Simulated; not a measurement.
# Co2Cl4, PBE +U: a self-consistent calculation at fixed positions

Program: an electronic-structure code (development build), plane waves with its own PAW datasets. The cell is strained, with displaced atoms. It was generated, and needn't be a real material.

## Input

Lengths are in Å, energies in eV and positions fractional. Keys for the starting density, mixing and convergence are left out.

```yaml
crystal:
  lattice:
    - [5.284431, -3.062536, -0.027873]
    - [-1.728287, 1.131092, 5.829012]
    - [-1.777388, -3.090095, -0.068363]
  atoms:
    - { symbol: Co, position: [0.031846, 0.998996, 0.93796], spin: 3.0 }
    - { symbol: Co, position: [0.527835, 0.011917, 0.478623], spin: 3.0 }
    - { symbol: Cl, position: [0.269977, 0.782234, 0.075484] }
    - { symbol: Cl, position: [0.81511, 0.739786, 0.518315] }
    - { symbol: Cl, position: [0.263108, 0.289058, 0.458751] }
    - { symbol: Cl, position: [0.752673, 0.266514, 0.080755] }
kpoints:
  mp_grid: { grid: [3, 3, 5], shift: [0.0, 0.0, 0.0] }
magnetization:
  spin_polarized: true
scf:
  occupations: { method: methfessel_paxton, width: 0.04 }
hamiltonian:
  pseudopotentials: { kind: paw }
  xc: pbe
  hubbard:
    sites: [{ species: Co, l: d, u_eff: 6.31 }]
    projectors: all-electron-ortho-atomic
basis:
  ecutwfc: 420
```

## Result

- Free energy: -14570.3667 eV per cell, -2428.3945 eV per atom (its zero depends on the PAW datasets)
- Energy extrapolated to zero smearing: -14570.3667 eV per cell
- Valence electrons: 62
- k-points at the start of the run: 23
- Spin: collinear
- Total spin moment of the cell: about 6.0 μB

Electrons near each atom are the smooth valence density's integral over a sphere (radii in Å: Co 1.39, Cl 1.28). The spheres may overlap, only waves up to 11 Å⁻¹ are summed, and the values aren't ionic charges. The spin moments are the program's own, from other spheres that don't overlap.

| Atom | Electrons | Spin moment, μB |
|---|---|---|
| Co 1 | 16.04 | 2.64 |
| Co 2 | 16.05 | 2.63 |
| Cl 3 | 6.31 | 0.07 |
| Cl 4 | 6.26 | 0.07 |
| Cl 5 | 6.20 | 0.08 |
| Cl 6 | 6.24 | 0.07 |

Long-wave Fourier components of the smooth valence density, as its integral over the cell times exp(-iG·r), in electrons:

| h k l | d, Å | Re | Im |
|---|---|---|---|
| 0 1 0 | 5.816 | 29.2 | -1.04 |
| 1 0 0 | 5.748 | 1.14 | -0.81 |
| 1 -1 0 | 5.025 | -0.80 | -4.08 |
| 0 0 1 | 3.563 | -1.73 | -1.41 |
| 1 1 0 | 3.535 | 0.36 | 1.68 |
| 0 1 -1 | 3.091 | 2.28 | -2.22 |
| 1 -2 0 | 3.042 | -3.86 | -2.29 |
| 1 0 -1 | 3.042 | 21.9 | -11.0 |
| 1 0 1 | 3.015 | 21.8 | 2.45 |
| 2 -1 0 | 3.013 | 26.7 | -9.51 |
| 0 1 1 | 2.987 | -1.02 | 3.81 |
| 1 -1 1 | 2.941 | 12.0 | 5.96 |
| 0 2 0 | 2.908 | 11.6 | 1.53 |
| 2 0 0 | 2.874 | 10.6 | -5.02 |

This state isn't known to be the ground state.
